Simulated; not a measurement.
# Ge4Ce4Y2, PBE: a self-consistent calculation at fixed positions

Program: an electronic-structure code (development build), plane waves with its own PAW datasets. The cell is a known structure type with other elements put in, then strained and with its atoms displaced. It was generated, and needn't be a real material.

## Input

Lengths are in Å, energies in eV and positions fractional. Keys for the starting density, mixing and convergence are left out.

```yaml
crystal:
  lattice:
    - [7.798149, -0.006167, -0.008884]
    - [-0.006167, 7.739487, 0.024377]
    - [-0.005236, 0.014367, 4.583676]
  atoms:
    - { symbol: Ge, position: [0.383313, 0.883958, 0.011616] }
    - { symbol: Ge, position: [0.123325, 0.370261, 0.0174] }
    - { symbol: Ge, position: [0.623263, 0.101564, 0.999017] }
    - { symbol: Ge, position: [0.872498, 0.619665, 0.00612] }
    - { symbol: Ce, position: [0.172151, 0.676855, 0.531359] }
    - { symbol: Ce, position: [0.319412, 0.180537, 0.501548] }
    - { symbol: Ce, position: [0.82931, 0.315572, 0.493989] }
    - { symbol: Ce, position: [0.696553, 0.810234, 0.466864] }
    - { symbol: "Y", position: [0.003846, 0.001579, 0.006893] }
    - { symbol: "Y", position: [0.497516, 0.511379, 0.974924] }
kpoints:
  mp_grid: { grid: [3, 3, 4], shift: [0.0, 0.0, 0.5] }
magnetization:
  spin_polarized: true
scf:
  occupations: { method: fermi_dirac }
hamiltonian:
  pseudopotentials: { kind: paw }
  xc: pbe
basis:
  ecutwfc: 420
```

## Result

- Free energy: -51186.4403 eV per cell, -5118.6440 eV per atom (its zero depends on the PAW datasets)
- Energy extrapolated to zero smearing: -51185.9500 eV per cell
- Valence electrons: 126
- k-points at the start of the run: 18
- Spin: collinear
- Total spin moment of the cell: about 4.0 μB

Electrons near each atom are the smooth valence density's integral over a sphere (radii in Å: Ge 1.40, Ce 1.40, Y 1.40). The spheres may overlap, only waves up to 11 Å⁻¹ are summed, and the values aren't ionic charges. The spin moments are the program's own, from other spheres that don't overlap.

| Atom | Electrons | Spin moment, μB |
|---|---|---|
| Ge 1 | 12.98 | -0.01 |
| Ge 2 | 12.96 | -0.02 |
| Ge 3 | 12.96 | -0.01 |
| Ge 4 | 12.98 | -0.02 |
| Ce 5 | 9.30 | 0.87 |
| Ce 6 | 9.30 | 0.78 |
| Ce 7 | 9.30 | 0.85 |
| Ce 8 | 9.32 | 0.71 |
| Y 9 | 8.88 | 0.09 |
| Y 10 | 8.83 | 0.08 |

Long-wave Fourier components of the smooth valence density, as its integral over the cell times exp(-iG·r), in electrons:

| h k l | d, Å | Re | Im |
|---|---|---|---|
| 1 0 0 | 7.798 | 1.39 | 0.60 |
| 0 1 0 | 7.739 | 1.25 | 0.96 |
| 1 -1 0 | 5.498 | -12.9 | 1.79 |
| 1 1 0 | 5.489 | -18.1 | -1.39 |
| 0 0 1 | 4.584 | 31.7 | -1.99 |
| 1 0 -1 | 3.955 | -3.41 | 1.18 |
| 0 1 1 | 3.955 | 1.81 | -0.78 |
| 1 0 1 | 3.948 | -0.13 | -0.92 |
| 0 1 -1 | 3.933 | 2.10 | 2.66 |
| 2 0 0 | 3.899 | -1.83 | 0.83 |
| 0 2 0 | 3.870 | 0.60 | -1.62 |
| 1 -1 -1 | 3.531 | -6.90 | 2.63 |
| 1 1 1 | 3.523 | -9.00 | 2.18 |
| 1 1 -1 | 3.513 | -5.20 | -5.82 |

This state isn't known to be the ground state. An open f shell has many self-consistent states, and a run often ends in a higher one.
